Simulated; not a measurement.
# CaAu2Ge2, PBEsol: a self-consistent calculation at fixed positions

Program: an electronic-structure code (development build), plane waves with its own PAW datasets. The cell is strained, with displaced atoms. It was generated, and needn't be a real material.

## Input

Lengths are in Å, energies in eV and positions fractional. Keys for the starting density, mixing and convergence are left out.

```yaml
crystal:
  lattice:
    - [0.097839, 4.440443, 0.003215]
    - [4.434183, 0.097839, 0.043739]
    - [2.215508, 2.265429, -5.476166]
  atoms:
    - { symbol: Ca, position: [0.006998, 0.026021, 0.987748] }
    - { symbol: Au, position: [0.755341, 0.23589, 0.508793] }
    - { symbol: Au, position: [0.234604, 0.742258, 0.504663] }
    - { symbol: Ge, position: [0.388176, 0.395237, 0.228011] }
    - { symbol: Ge, position: [0.665196, 0.615032, 0.755853] }
kpoints:
  mp_grid: { grid: [5, 4, 4], shift: [0.5, 0.5, 0.0] }
magnetization:
  spin_polarized: false
scf:
  occupations: { method: fermi_dirac }
  lower_state_search: "off"
hamiltonian:
  pseudopotentials: { kind: paw }
  xc: pbesol
basis:
  ecutwfc: 420
```

## Result

- Free energy: -36316.9487 eV per cell, -7263.3897 eV per atom (its zero depends on the PAW datasets)
- Energy extrapolated to zero smearing: -36316.9219 eV per cell
- Valence electrons: 76
- k-points at the start of the run: 40
- Spin: not polarised

Electrons near each atom are the smooth valence density's integral over a sphere (radii in Å: Ca 1.40, Au 1.40, Ge 1.40). The spheres may overlap, only waves up to 11 Å⁻¹ are summed, and the values aren't ionic charges.

| Atom | Electrons |
|---|---|
| Ca 1 | 8.33 |
| Au 2 | 17.90 |
| Au 3 | 17.91 |
| Ge 4 | 12.92 |
| Ge 5 | 13.09 |

Long-wave Fourier components of the smooth valence density, as its integral over the cell times exp(-iG·r), in electrons:

| h k l | d, Å | Re | Im |
|---|---|---|---|
| 0 0 1 | 5.499 | -22.4 | 2.11 |
| 0 1 0 | 4.137 | -9.89 | -0.56 |
| 1 0 0 | 4.116 | -5.45 | 2.17 |
| 1 0 1 | 4.114 | -13.6 | 2.40 |
| 0 1 1 | 4.083 | -9.05 | -0.90 |
| 1 1 1 | 3.207 | 0.86 | -5.19 |
| 1 -1 0 | 3.068 | 0.82 | -1.04 |
| 0 1 -1 | 2.851 | 15.0 | -2.23 |
| 1 0 -1 | 2.827 | 16.8 | -3.55 |
| 1 0 2 | 2.825 | 16.5 | -0.13 |
| 0 1 2 | 2.798 | 17.0 | 0.78 |
| 1 1 0 | 2.787 | 27.0 | 1.09 |
| 1 1 2 | 2.753 | 29.6 | -0.22 |
| 0 0 2 | 2.749 | 8.49 | -2.87 |

This state isn't known to be the ground state.
